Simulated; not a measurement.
# Sn3Rh3Er3, a composed functional: a self-consistent calculation at fixed positions

Program: an electronic-structure code (development build), plane waves with its own PAW datasets. The cell is a slab in vacuum. It was generated, and needn't be a real material.

## Input

Lengths are in Å, energies in eV and positions fractional. Keys for the starting density, mixing and convergence are left out.

```yaml
crystal:
  lattice:
    - [7.611629, 0.0, 0.0]
    - [3.731244, 7.392902, 0.0]
    - [0.0, 0.0, 10.504947]
  atoms:
    - { symbol: Sn, position: [0.928959, 0.906806, 0.214719] }
    - { symbol: Sn, position: [0.697491, 0.343085, 0.062226] }
    - { symbol: Sn, position: [0.202312, 0.12645, 0.114803] }
    - { symbol: Rh, position: [0.324649, 0.361226, 0.016246] }
    - { symbol: Rh, position: [0.557632, 0.850298, 0.211703] }
    - { symbol: Er, position: [0.96818, 0.496902, 0.16541] }
    - { symbol: Er, position: [0.35291, 0.687476, 0.101708] }
    - { symbol: Er, position: [0.484691, 0.204058, 0.273053] }
    - { symbol: Rh, position: [0.855384, 0.223752, 0.292228] }
  symmetry: { detect: false, time_reversal: true }
kpoints:
  mp_grid: { grid: [3, 3, 1], shift: [0.5, 0.5, 0.0] }
magnetization:
  spin_polarized: true
scf:
  occupations: { method: methfessel_paxton, width: 0.2011 }
  lower_state_search: "off"
hamiltonian:
  pseudopotentials: { kind: paw }
  xc:
    exchange: { pbe: { weight: 1.0, kappa: 0.895, mu: 0.2669 } }
    correlation: { pbe: 1.0 }
basis:
  ecutwfc: 420
```

## Result

- Free energy: -73963.0079 eV per cell, -8218.1120 eV per atom (its zero depends on the PAW datasets)
- Energy extrapolated to zero smearing: -73962.9964 eV per cell
- Valence electrons: 159
- k-points at the start of the run: 5
- Spin: collinear
- Total spin moment of the cell: about 7.9 μB

Electrons near each atom are the smooth valence density's integral over a sphere (radii in Å: Sn 1.40, Rh 1.40, Er 1.40). The spheres may overlap, only waves up to 11 Å⁻¹ are summed, and the values aren't ionic charges. The spin moments are the program's own, from other spheres that don't overlap.

| Atom | Electrons | Spin moment, μB |
|---|---|---|
| Sn 1 | 12.25 | 0.01 |
| Sn 2 | 12.29 | 0.00 |
| Sn 3 | 12.30 | -0.01 |
| Rh 4 | 16.12 | 0.03 |
| Rh 5 | 16.10 | 0.08 |
| Er 6 | 19.93 | 2.52 |
| Er 7 | 19.94 | 2.52 |
| Er 8 | 19.94 | 2.52 |
| Rh 9 | 16.17 | 0.04 |

Long-wave Fourier components of the smooth valence density, as its integral over the cell times exp(-iG·r), in electrons:

| h k l | d, Å | Re | Im |
|---|---|---|---|
| 0 0 1 | 10.505 | 65.6 | -112 |
| 0 1 0 | 7.393 | -7.85 | -28.4 |
| 1 0 0 | 6.795 | -13.4 | -4.49 |
| 1 1 0 | 6.740 | -0.63 | 3.95 |
| 0 1 1 | 6.046 | -37.0 | -9.59 |
| 0 1 -1 | 6.046 | -7.72 | 4.90 |
| 1 0 1 | 5.706 | 1.09 | -18.3 |
| 1 0 -1 | 5.706 | -17.3 | -25.9 |
| 1 1 1 | 5.673 | 1.14 | 2.56 |
| 1 1 -1 | 5.673 | 2.14 | -8.62 |
| 0 0 2 | 5.253 | -33.7 | -55.8 |
| 0 1 2 | 4.282 | -8.44 | 15.8 |
| 0 1 -2 | 4.282 | -45.0 | -15.1 |
| 1 -1 0 | 4.156 | -15.3 | 6.23 |

This state isn't known to be the ground state. An open f shell has many self-consistent states, and a run often ends in a higher one.
